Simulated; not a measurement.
# Ni8Ce2Cu2, PBE: a self-consistent calculation at fixed positions

Program: an electronic-structure code (development build), plane waves with its own PAW datasets. The cell is a known structure type with other elements put in, at an estimated volume. It was generated, and needn't be a real material.

## Input

Lengths are in Å, energies in eV and positions fractional. Keys for the starting density, mixing and convergence are left out.

```yaml
crystal:
  lattice:
    - [3.41368349, 6.82736698, 3.41368349]
    - [3.41368349, 0.0, 3.41368349]
    - [-3.41368349, 0.0, 3.41368349]
  atoms:
    - { symbol: Ni, position: [0.12567, 0.62567, 0.5] }
    - { symbol: Ni, position: [0.62567, 0.62567, 0.0] }
    - { symbol: Ni, position: [0.37433, 0.62567, 0.74866] }
    - { symbol: Ni, position: [0.87433, 0.62567, 0.24866] }
    - { symbol: Ni, position: [0.37433, 0.62567, 0.25134] }
    - { symbol: Ni, position: [0.87433, 0.62567, 0.75134] }
    - { symbol: Ni, position: [0.12567, 0.12299, 0.5] }
    - { symbol: Ni, position: [0.62567, 0.12299, 0.0] }
    - { symbol: Ce, position: [0.25, 0.25, 0.0] }
    - { symbol: Ce, position: [0.75, 0.25, 0.5] }
    - { symbol: Cu, position: [0.0, 0.0, 0.0] }
    - { symbol: Cu, position: [0.5, 0.0, 0.5] }
kpoints:
  mp_grid: { grid: [3, 5, 4], shift: [0.5, 0.0, 0.0] }
magnetization:
  spin_polarized: true
scf:
  occupations: { method: fermi_dirac }
hamiltonian:
  pseudopotentials: { kind: paw }
  xc: pbe
basis:
  ecutwfc: 420
```

## Result

- Free energy: -73122.9625 eV per cell, -6093.5802 eV per atom (its zero depends on the PAW datasets)
- Energy extrapolated to zero smearing: -73122.7936 eV per cell
- Valence electrons: 206
- k-points at the start of the run: 24
- Spin: collinear, with every site's spin moment under 0.01 μB

Electrons near each atom are the smooth valence density's integral over a sphere (radii in Å: Ni 1.38, Ce 1.40, Cu 1.40). The spheres may overlap, only waves up to 11 Å⁻¹ are summed, and the values aren't ionic charges.

| Atom | Electrons |
|---|---|
| Ni 1 | 18.00 |
| Ni 2 | 18.00 |
| Ni 3 | 18.00 |
| Ni 4 | 18.00 |
| Ni 5 | 18.00 |
| Ni 6 | 18.00 |
| Ni 7 | 18.00 |
| Ni 8 | 18.00 |
| Ce 9 | 9.59 |
| Ce 10 | 9.59 |
| Cu 11 | 18.57 |
| Cu 12 | 18.57 |

Long-wave Fourier components of the smooth valence density, as its integral over the cell times exp(-iG·r), in electrons:

| h k l | d, Å | Re | Im |
|---|---|---|---|
| 0 1 0 | 3.942 | -10.1 | 30.0 |
| 1 0 1 | 3.942 | -10.1 | 30.0 |
| 1 0 -1 | 3.942 | -10.1 | 30.0 |
| 2 1 0 | 3.942 | -10.1 | -30.0 |
| 1 1 1 | 3.414 | 18.6 | 0.00 |
| 1 1 -1 | 3.414 | 18.6 | 0.00 |
| 2 0 0 | 3.414 | 18.6 | 0.00 |
| 3 1 1 | 2.414 | 31.5 | 0.00 |
| 3 1 -1 | 2.414 | 31.5 | 0.00 |
| 0 0 2 | 2.414 | 31.5 | 0.00 |
| 1 -1 1 | 2.414 | 31.5 | 0.00 |
| 1 -1 -1 | 2.414 | 31.5 | 0.00 |
| 2 2 0 | 2.414 | 31.5 | 0.00 |
| 0 1 2 | 2.058 | 53.7 | -33.4 |

This state isn't known to be the ground state. An open f shell has many self-consistent states, and a run often ends in a higher one.
